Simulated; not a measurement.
# Sr4ZnC4, r2SCAN: a self-consistent calculation at fixed positions

Program: an electronic-structure code (development build), plane waves with its own PAW datasets. The cell is a crystal's, with a point defect. It was generated, and needn't be a real material.

## Input

Lengths are in Å, energies in eV and positions fractional. Keys for the starting density, mixing and convergence are left out.

```yaml
crystal:
  lattice:
    - [-0.0208, 7.830812, -0.003034]
    - [3.708596, -0.0104, 0.024087]
    - [1.808706, 1.955047, -6.323249]
  atoms:
    - { symbol: Sr, position: [0.176057, 0.352759, 0.318007] }
    - { symbol: Sr, position: [0.66584, 0.331024, 0.321383] }
    - { symbol: Sr, position: [0.33747, 0.6836, 0.668852] }
    - { symbol: Sr, position: [0.831691, 0.675623, 0.674925] }
    - { symbol: Zn, position: [0.000476, 0.009656, 2.0e-05] }
    - { symbol: C, position: [0.07171, 0.16507, 0.713121] }
    - { symbol: C, position: [0.571861, 0.155779, 0.708258] }
    - { symbol: C, position: [0.429461, 0.827928, 0.287425] }
    - { symbol: C, position: [0.931538, 0.858993, 0.291381] }
kpoints:
  mp_grid: { grid: [3, 5, 3], shift: [0.5, 0.5, 0.5] }
magnetization:
  spin_polarized: false
scf:
  occupations: { method: fermi_dirac }
  lower_state_search: "off"
hamiltonian:
  pseudopotentials: { kind: paw }
  xc: r2scan
basis:
  ecutwfc: 500
```

## Result

- Free energy: -18542.4591 eV per cell, -2060.2732 eV per atom (its zero depends on the PAW datasets)
- Energy extrapolated to zero smearing: -18542.3053 eV per cell
- Valence electrons: 68
- k-points at the start of the run: 23
- Spin: not polarised

Electrons near each atom are the smooth valence density's integral over a sphere (radii in Å: Sr 1.40, Zn 1.40, C 1.06). The spheres may overlap, only waves up to 11 Å⁻¹ are summed, and the values aren't ionic charges.

| Atom | Electrons |
|---|---|
| Sr 1 | 8.20 |
| Sr 2 | 8.20 |
| Sr 3 | 8.21 |
| Sr 4 | 8.21 |
| Zn 5 | 12.07 |
| C 6 | 3.68 |
| C 7 | 3.37 |
| C 8 | 3.39 |
| C 9 | 3.67 |

Long-wave Fourier components of the smooth valence density, as its integral over the cell times exp(-iG·r), in electrons:

| h k l | d, Å | Re | Im |
|---|---|---|---|
| 1 0 0 | 7.480 | 10.5 | -0.18 |
| 0 0 1 | 6.334 | -7.25 | -0.39 |
| 1 0 1 | 5.744 | 10.6 | 0.27 |
| 1 0 -1 | 4.253 | 10.6 | -0.20 |
| 2 0 1 | 3.741 | 4.11 | -0.09 |
| 2 0 0 | 3.740 | 4.95 | 0.28 |
| 0 1 0 | 3.571 | 4.61 | 0.11 |
| 0 1 1 | 3.547 | 4.50 | -0.15 |
| 1 -1 0 | 3.335 | 8.79 | 1.22 |
| 1 1 1 | 3.311 | 9.86 | -1.74 |
| 1 0 2 | 3.286 | 8.62 | 0.17 |
| 0 0 2 | 3.167 | -12.4 | -0.60 |
| 1 1 0 | 3.122 | 8.92 | -0.09 |
| 1 -1 -1 | 3.108 | 8.23 | 0.34 |

This state isn't known to be the ground state.
